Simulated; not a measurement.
# ThAu2In, PBE with spin-orbit coupling: a self-consistent calculation at fixed positions

Program: an electronic-structure code (development build), plane waves with its own PAW datasets. The cell is disordered. It was generated, and needn't be a real material.

## Input

Lengths are in Å, energies in eV and positions fractional. Keys for the starting density, mixing and convergence are left out.

```yaml
crystal:
  lattice:
    - [4.125636, 0.408123, 0.139744]
    - [-0.704761, 4.44114, -0.206642]
    - [-0.105931, 0.902191, 4.929754]
  atoms:
    - { symbol: Th, position: [0.74264, 0.433089, 0.503246] }
    - { symbol: Au, position: [0.328175, 0.409433, 0.014225] }
    - { symbol: Au, position: [0.274354, 0.871677, 0.262007] }
    - { symbol: In, position: [0.249862, 0.9427, 0.75209] }
kpoints:
  mp_grid: { grid: [4, 4, 4], shift: [0.5, 0.0, 0.0] }
magnetization:
  noncollinear: true
  spin_orbit: true
scf:
  occupations: { method: fermi_dirac }
hamiltonian:
  pseudopotentials: { kind: paw_fr }
  xc: pbe
basis:
  ecutwfc: 420
```

## Result

- Free energy: -45280.3725 eV per cell, -11320.0931 eV per atom (its zero depends on the PAW datasets)
- Energy extrapolated to zero smearing: -45280.3230 eV per cell
- Valence electrons: 63
- k-points at the start of the run: 32
- Spin: spinor wavefunctions, with every site's spin moment under 0.01 μB

Electrons near each atom are the smooth valence density's integral over a sphere (radii in Å: Th 1.40, Au 1.40, In 1.40). The spheres may overlap, only waves up to 11 Å⁻¹ are summed, and the values aren't ionic charges.

| Atom | Electrons |
|---|---|
| Th 1 | 8.52 |
| Au 2 | 18.16 |
| Au 3 | 18.23 |
| In 4 | 11.93 |

Long-wave Fourier components of the smooth valence density, as its integral over the cell times exp(-iG·r), in electrons:

| h k l | d, Å | Re | Im |
|---|---|---|---|
| 0 0 1 | 4.963 | 7.04 | -6.54 |
| 0 1 0 | 4.450 | 0.75 | 3.46 |
| 1 0 0 | 4.138 | -9.41 | -30.4 |
| 0 1 1 | 3.567 | -1.11 | -5.95 |
| 1 0 1 | 3.240 | -10.8 | -11.9 |
| 1 -1 0 | 3.133 | -3.53 | -12.2 |
| 1 0 -1 | 3.119 | -0.21 | -16.1 |
| 0 1 -1 | 3.107 | -12.3 | -5.29 |
| 1 1 0 | 2.937 | 10.3 | -7.69 |
| 1 -1 -1 | 2.735 | 10.2 | 3.00 |
| 1 1 1 | 2.670 | -3.49 | 9.60 |
| 1 -1 1 | 2.572 | 11.1 | 12.8 |
| 0 0 2 | 2.481 | -3.79 | -0.15 |
| 1 1 -1 | 2.406 | -1.31 | 15.0 |

This state isn't known to be the ground state.
